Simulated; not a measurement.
# Tl2Au6Rb4, r2SCAN: a self-consistent calculation at fixed positions

Program: an electronic-structure code (development build), plane waves with its own PAW datasets. The cell is strained, with displaced atoms. It was generated, and needn't be a real material.

## Input

Lengths are in Å, energies in eV and positions fractional. Keys for the starting density, mixing and convergence are left out.

```yaml
crystal:
  lattice:
    - [5.555273, -0.024195, 0.026152]
    - [-0.028819, 6.602747, -0.045661]
    - [0.041793, -0.061261, 8.870707]
  atoms:
    - { symbol: Tl, position: [0.265539, 0.515602, 0.611835] }
    - { symbol: Tl, position: [0.790002, 0.507508, 0.435353] }
    - { symbol: Au, position: [0.26683, 0.161979, 0.774697] }
    - { symbol: Au, position: [0.230923, 0.833381, 0.782565] }
    - { symbol: Au, position: [0.73606, 0.826417, 0.166586] }
    - { symbol: Au, position: [0.797753, 0.272262, 0.21944] }
    - { symbol: Au, position: [0.045413, 0.980789, 0.950433] }
    - { symbol: Au, position: [0.513038, 0.974505, 0.997659] }
    - { symbol: Rb, position: [0.198198, 0.017053, 0.377572] }
    - { symbol: Rb, position: [0.728152, 0.024397, 0.610389] }
    - { symbol: Rb, position: [0.281637, 0.544664, 0.112611] }
    - { symbol: Rb, position: [0.780117, 0.493564, 0.845379] }
kpoints:
  mp_grid: { grid: [3, 3, 2], shift: [0.5, 0.0, 0.5] }
magnetization:
  spin_polarized: false
scf:
  occupations: { method: cold, width: 0.0202 }
  lower_state_search: "off"
hamiltonian:
  pseudopotentials: { kind: paw }
  xc: r2scan
basis:
  ecutwfc: 500
```

## Result

- Free energy: -115003.2818 eV per cell, -9583.6068 eV per atom (its zero depends on the PAW datasets)
- Energy extrapolated to zero smearing: -115003.2818 eV per cell
- Valence electrons: 176
- k-points at the start of the run: 9
- Spin: not polarised

Electrons near each atom are the smooth valence density's integral over a sphere (radii in Å: Tl 1.40, Au 1.40, Rb 1.40). The spheres may overlap, only waves up to 11 Å⁻¹ are summed, and the values aren't ionic charges.

| Atom | Electrons |
|---|---|
| Tl 1 | 11.42 |
| Tl 2 | 11.43 |
| Au 3 | 18.57 |
| Au 4 | 19.17 |
| Au 5 | 18.21 |
| Au 6 | 17.94 |
| Au 7 | 18.86 |
| Au 8 | 18.34 |
| Rb 9 | 7.49 |
| Rb 10 | 7.51 |
| Rb 11 | 7.50 |
| Rb 12 | 7.50 |

Long-wave Fourier components of the smooth valence density, as its integral over the cell times exp(-iG·r), in electrons:

| h k l | d, Å | Re | Im |
|---|---|---|---|
| 0 0 1 | 8.870 | 32.3 | 11.8 |
| 0 1 0 | 6.602 | 34.5 | 4.75 |
| 1 0 0 | 5.555 | 5.81 | -3.74 |
| 0 1 -1 | 5.331 | 39.4 | -2.27 |
| 0 1 1 | 5.261 | 33.5 | 23.4 |
| 1 0 1 | 4.728 | 49.1 | -1.36 |
| 1 0 -1 | 4.688 | -56.0 | -0.18 |
| 0 0 2 | 4.435 | -14.3 | -1.70 |
| 1 -1 0 | 4.269 | -5.90 | -9.25 |
| 1 1 0 | 4.233 | 1.97 | -16.6 |
| 1 -1 1 | 3.871 | 20.8 | 5.67 |
| 1 -1 -1 | 3.822 | -17.7 | -3.37 |
| 1 1 -1 | 3.822 | -5.07 | -4.40 |
| 1 1 1 | 3.817 | -0.24 | -0.39 |

This state isn't known to be the ground state.
